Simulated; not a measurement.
# N4Be4Ca2, BLYP: a self-consistent calculation at fixed positions

Program: an electronic-structure code (development build), plane waves with its own PAW datasets. The cell is strained, with displaced atoms. It was generated, and needn't be a real material.

## Input

Lengths are in Å, energies in eV and positions fractional. Keys for the starting density, mixing and convergence are left out.

```yaml
crystal:
  lattice:
    - [-2.889772, 2.882268, 3.477345]
    - [2.818795, -2.767205, 3.326951]
    - [2.742607, 2.62004, -3.384329]
  atoms:
    - { symbol: "N", position: [0.334295, 0.82843, 0.177478] }
    - { symbol: "N", position: [0.836336, 0.674519, 0.512194] }
    - { symbol: "N", position: [0.664261, 0.172261, 0.837204] }
    - { symbol: "N", position: [0.174704, 0.34167, 0.512638] }
    - { symbol: Be, position: [0.868596, 0.36775, 0.254373] }
    - { symbol: Be, position: [0.367518, 0.112087, 0.508372] }
    - { symbol: Be, position: [0.128172, 0.631979, 0.73466] }
    - { symbol: Be, position: [0.619067, 0.875914, 0.50574] }
    - { symbol: Ca, position: [0.253186, 0.245943, 0.994591] }
    - { symbol: Ca, position: [0.743883, 0.752143, 0.001734] }
kpoints:
  mp_grid: { grid: [4, 4, 5], shift: [0.0, 0.5, 0.5] }
magnetization:
  spin_polarized: false
scf:
  occupations: { method: fermi_dirac }
  lower_state_search: "off"
hamiltonian:
  pseudopotentials: { kind: paw }
  xc: blyp
basis:
  ecutwfc: 420
```

## Result

- Free energy: -5570.6369 eV per cell, -557.0637 eV per atom (its zero depends on the PAW datasets)
- Energy extrapolated to zero smearing: -5570.6369 eV per cell
- Valence electrons: 48
- k-points at the start of the run: 40
- Spin: not polarised

Electrons near each atom are the smooth valence density's integral over a sphere (radii in Å: N 1.02, Be 1.31, Ca 1.40). The spheres may overlap, only waves up to 11 Å⁻¹ are summed, and the values aren't ionic charges.

| Atom | Electrons |
|---|---|
| N 1 | 5.13 |
| N 2 | 5.11 |
| N 3 | 5.17 |
| N 4 | 5.11 |
| Be 5 | 3.95 |
| Be 6 | 4.04 |
| Be 7 | 4.10 |
| Be 8 | 4.08 |
| Ca 9 | 8.58 |
| Ca 10 | 8.57 |

Long-wave Fourier components of the smooth valence density, as the integral over the cell of the density times exp(-iG·r), in electrons:

| h k l | d, Å | Re | Im |
|---|---|---|---|
| 1 0 0 | 4.344 | -0.67 | -0.22 |
| 1 0 -1 | 4.343 | -0.69 | 0.20 |
| 0 1 0 | 4.262 | 0.14 | 0.27 |
| 0 1 -1 | 4.206 | -0.39 | -0.26 |
| 1 -1 0 | 4.013 | 7.67 | 0.04 |
| 0 0 1 | 3.807 | 7.29 | 0.69 |
| 1 1 -1 | 3.400 | 6.36 | 0.43 |
| 1 -1 -1 | 2.777 | 3.70 | -0.60 |
| 1 -1 1 | 2.747 | 4.26 | 0.48 |
| 2 0 -1 | 2.644 | -14.0 | -0.40 |
| 1 1 0 | 2.548 | -13.4 | 0.36 |
| 0 2 -1 | 2.547 | -13.6 | -0.33 |
| 1 1 -2 | 2.524 | -13.8 | -0.21 |
| 2 -1 -1 | 2.400 | -8.53 | -0.49 |

This state isn't known to be the ground state.
